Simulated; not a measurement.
# Tm2SO2, PBE: a self-consistent calculation at fixed positions

Program: an electronic-structure code (development build), plane waves with its own PAW datasets. The cell matches entry 4124661 of the Crystallography Open Database, at 0.965 times its volume per atom.

## Input

Lengths are in Å, energies in eV and positions fractional. Keys for the starting density, mixing and convergence are left out.

```yaml
crystal:
  lattice:
    - [3.70244195, 0.0, 0.0]
    - [-1.85122097, 3.20641156, 0.0]
    - [0.0, 0.0, 6.46025232]
  atoms:
    - { symbol: Tm, position: [0.3333, 0.6667, 0.29] }
    - { symbol: Tm, position: [0.6667, 0.3333, 0.71] }
    - { symbol: S, position: [0.0, 0.0, 0.0] }
    - { symbol: O, position: [0.3333, 0.6667, 0.64] }
    - { symbol: O, position: [0.6667, 0.3333, 0.36] }
kpoints:
  mp_grid: { grid: [6, 6, 3], shift: [0.0, 0.0, 0.0] }
magnetization:
  spin_polarized: true
scf:
  occupations: { method: fermi_dirac, width: 0.1156 }
hamiltonian:
  pseudopotentials: { kind: paw }
  xc: pbe
basis:
  ecutwfc: 420
```

## Result

- Free energy: -27869.0214 eV per cell, -5573.8043 eV per atom (its zero depends on the PAW datasets)
- Energy extrapolated to zero smearing: -27868.8052 eV per cell
- Valence electrons: 64
- k-points at the start of the run: 56 (the crystal's symmetry wasn't imposed)
- Spin: collinear
- Total spin moment of the cell: about 3.9 μB

Electrons near each atom are the smooth valence density's integral over a sphere (radii in Å: Tm 1.40, S 1.32, O 0.95). The spheres may overlap, only waves up to 11 Å⁻¹ are summed, and the values aren't ionic charges. The spin moments are the program's own, from other spheres that don't overlap.

| Atom | Electrons | Spin moment, μB |
|---|---|---|
| Tm 1 | 21.02 | 1.79 |
| Tm 2 | 21.02 | 1.79 |
| S 3 | 5.40 | 0.14 |
| O 4 | 5.78 | 0.07 |
| O 5 | 5.78 | 0.08 |

Long-wave Fourier components of the smooth valence density, as its integral over the cell times exp(-iG·r), in electrons:

| h k l | d, Å | Re | Im |
|---|---|---|---|
| 0 0 1 | 6.460 | -12.4 | 0.00 |
| 0 0 2 | 3.230 | -27.4 | 0.00 |
| 0 1 0 | 3.206 | -18.1 | 0.00 |
| 1 0 0 | 3.206 | -18.1 | 0.00 |
| 1 -1 0 | 3.206 | -18.1 | 0.00 |
| 0 1 1 | 2.872 | 28.9 | 0.00 |
| 0 1 -1 | 2.872 | -10.6 | 0.00 |
| 1 0 1 | 2.872 | -10.6 | 0.00 |
| 1 0 -1 | 2.872 | 28.9 | 0.00 |
| 1 -1 1 | 2.872 | 28.9 | 0.00 |
| 1 -1 -1 | 2.872 | -10.5 | 0.00 |
| 0 1 2 | 2.276 | 8.62 | 0.00 |
| 0 1 -2 | 2.276 | 18.0 | 0.00 |
| 1 0 2 | 2.276 | 18.0 | 0.00 |

This state isn't known to be the ground state. An open f shell has many self-consistent states, and a run often ends in a higher one.
